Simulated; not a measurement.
# Os2Mo6, r2SCAN: a self-consistent calculation at fixed positions

Program: an electronic-structure code (development build), plane waves with its own PAW datasets. The cell is a slab in vacuum. It was generated, and needn't be a real material.

## Input

Lengths are in Å, energies in eV and positions fractional. Keys for the starting density, mixing and convergence are left out.

```yaml
crystal:
  lattice:
    - [7.164326, 0.0, 0.0]
    - [-0.012522, -5.102136, 0.0]
    - [0.0, 0.0, 19.95157222]
  atoms:
    - { symbol: Os, position: [0.174483, 0.001506, 0.48620475] }
    - { symbol: Os, position: [0.705197, 0.536002, 0.48785128] }
    - { symbol: Mo, position: [0.539325, 0.020864, 0.42603159] }
    - { symbol: Mo, position: [0.454151, 0.740551, 0.57396841] }
    - { symbol: Mo, position: [0.842154, 0.009864, 0.52772454] }
    - { symbol: Mo, position: [0.444436, 0.27791, 0.56316312] }
    - { symbol: Mo, position: [0.069447, 0.530468, 0.53156823] }
    - { symbol: Mo, position: [0.34098, 0.495269, 0.44335752] }
kpoints:
  mp_grid: { grid: [3, 4, 1], shift: [0.5, 0.0, 0.0] }
magnetization:
  spin_polarized: false
scf:
  occupations: { method: fermi_dirac }
  lower_state_search: "off"
hamiltonian:
  pseudopotentials: { kind: paw }
  xc: r2scan
efield:
  axis: 3
  dipole_correction: true
basis:
  ecutwfc: 500
```

## Result

- Free energy: -52583.1456 eV per cell, -6572.8932 eV per atom (its zero depends on the PAW datasets)
- Energy extrapolated to zero smearing: -52582.9128 eV per cell
- Valence electrons: 116
- k-points at the start of the run: 7
- Spin: not polarised

Electrons near each atom are the smooth valence density's integral over a sphere (radii in Å: Os 1.40, Mo 1.40). The spheres may overlap, only waves up to 11 Å⁻¹ are summed, and the values aren't ionic charges.

| Atom | Electrons |
|---|---|
| Os 1 | 14.69 |
| Os 2 | 14.66 |
| Mo 3 | 12.25 |
| Mo 4 | 12.59 |
| Mo 5 | 12.40 |
| Mo 6 | 12.66 |
| Mo 7 | 12.43 |
| Mo 8 | 12.48 |

Long-wave Fourier components of the smooth valence density, as its integral over the cell times exp(-iG·r), in electrons:

| h k l | d, Å | Re | Im |
|---|---|---|---|
| 0 0 1 | 19.952 | -109 | 3.07 |
| 0 0 2 | 9.976 | 89.3 | -5.42 |
| 1 0 0 | 7.164 | -21.6 | -9.02 |
| 1 0 1 | 6.743 | 18.0 | 8.86 |
| 1 0 -1 | 6.743 | 17.8 | 6.97 |
| 0 0 3 | 6.651 | -63.1 | 6.62 |
| 1 0 2 | 5.819 | -7.78 | -7.02 |
| 1 0 -2 | 5.819 | -8.13 | -2.85 |
| 0 1 0 | 5.102 | -2.34 | 2.56 |
| 0 0 4 | 4.988 | 36.3 | -6.68 |
| 0 1 1 | 4.943 | 0.95 | -4.85 |
| 0 1 -1 | 4.943 | 3.98 | 0.14 |
| 1 0 3 | 4.874 | -5.85 | 4.38 |
| 1 0 -3 | 4.874 | -3.93 | -2.59 |

This state isn't known to be the ground state.
